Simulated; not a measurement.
# O4Sc2Na2, PBE: a self-consistent calculation at fixed positions

Program: an electronic-structure code (development build), plane waves with its own PAW datasets. The cell is a known structure type with other elements put in, at an estimated volume. It was generated, and needn't be a real material.

## Input

Lengths are in Å, energies in eV and positions fractional. Keys for the starting density, mixing and convergence are left out.

```yaml
crystal:
  lattice:
    - [2.880052, 0.0, 0.0]
    - [-1.440026, 2.494199, 0.0]
    - [0.0, 0.0, 11.327082]
  atoms:
    - { symbol: O, position: [0.3333, 0.6667, 0.0837] }
    - { symbol: O, position: [0.6666, 0.3333, 0.5837] }
    - { symbol: O, position: [0.3333, 0.6667, 0.4163] }
    - { symbol: O, position: [0.6667, 0.3334, 0.9163] }
    - { symbol: Sc, position: [0.0, 0.0, 0.0] }
    - { symbol: Sc, position: [0.0, 0.0, 0.5] }
    - { symbol: Na, position: [0.6667, 0.3333, 0.25] }
    - { symbol: Na, position: [0.3334, 0.6667, 0.75] }
kpoints:
  mp_grid: { grid: [7, 7, 2], shift: [0.0, 0.0, 0.0] }
magnetization:
  spin_polarized: false
scf:
  occupations: { method: fermi_dirac }
  lower_state_search: "off"
hamiltonian:
  pseudopotentials: { kind: paw }
  xc: pbe
basis:
  ecutwfc: 420
```

## Result

- Free energy: -9521.8701 eV per cell, -1190.2338 eV per atom (its zero depends on the PAW datasets)
- Energy extrapolated to zero smearing: -9521.8701 eV per cell
- Valence electrons: 64
- k-points at the start of the run: 50
- Spin: not polarised

Electrons near each atom are the smooth valence density's integral over a sphere (radii in Å: O 0.95, Sc 1.40, Na 1.40). The spheres may overlap, only waves up to 11 Å⁻¹ are summed, and the values aren't ionic charges.

| Atom | Electrons |
|---|---|
| O 1 | 5.91 |
| O 2 | 5.91 |
| O 3 | 5.91 |
| O 4 | 5.91 |
| Sc 5 | 11.69 |
| Sc 6 | 11.69 |
| Na 7 | 8.40 |
| Na 8 | 8.40 |

Long-wave Fourier components of the smooth valence density, as the integral over the cell of the density times exp(-iG·r), in electrons:

| h k l | d, Å | Re | Im |
|---|---|---|---|
| 0 0 2 | 5.663 | 13.6 | 0.00 |
| 0 0 4 | 2.832 | 16.0 | 0.00 |
| 0 1 0 | 2.494 | -3.39 | 0.00 |
| 1 0 0 | 2.494 | -3.39 | 0.00 |
| 1 -1 0 | 2.494 | -3.39 | 0.00 |
| 0 1 1 | 2.436 | -3.70 | 0.00 |
| 0 1 -1 | 2.436 | 3.70 | 0.00 |
| 1 0 1 | 2.436 | 3.70 | 0.00 |
| 1 0 -1 | 2.436 | -3.69 | 0.01 |
| 1 -1 1 | 2.436 | -3.70 | 0.01 |
| 1 -1 -1 | 2.436 | 3.70 | -0.01 |
| 0 1 2 | 2.283 | 12.1 | 0.00 |
| 0 1 -2 | 2.283 | 12.1 | 0.00 |
| 1 0 2 | 2.283 | 12.1 | 0.00 |

This state isn't known to be the ground state.
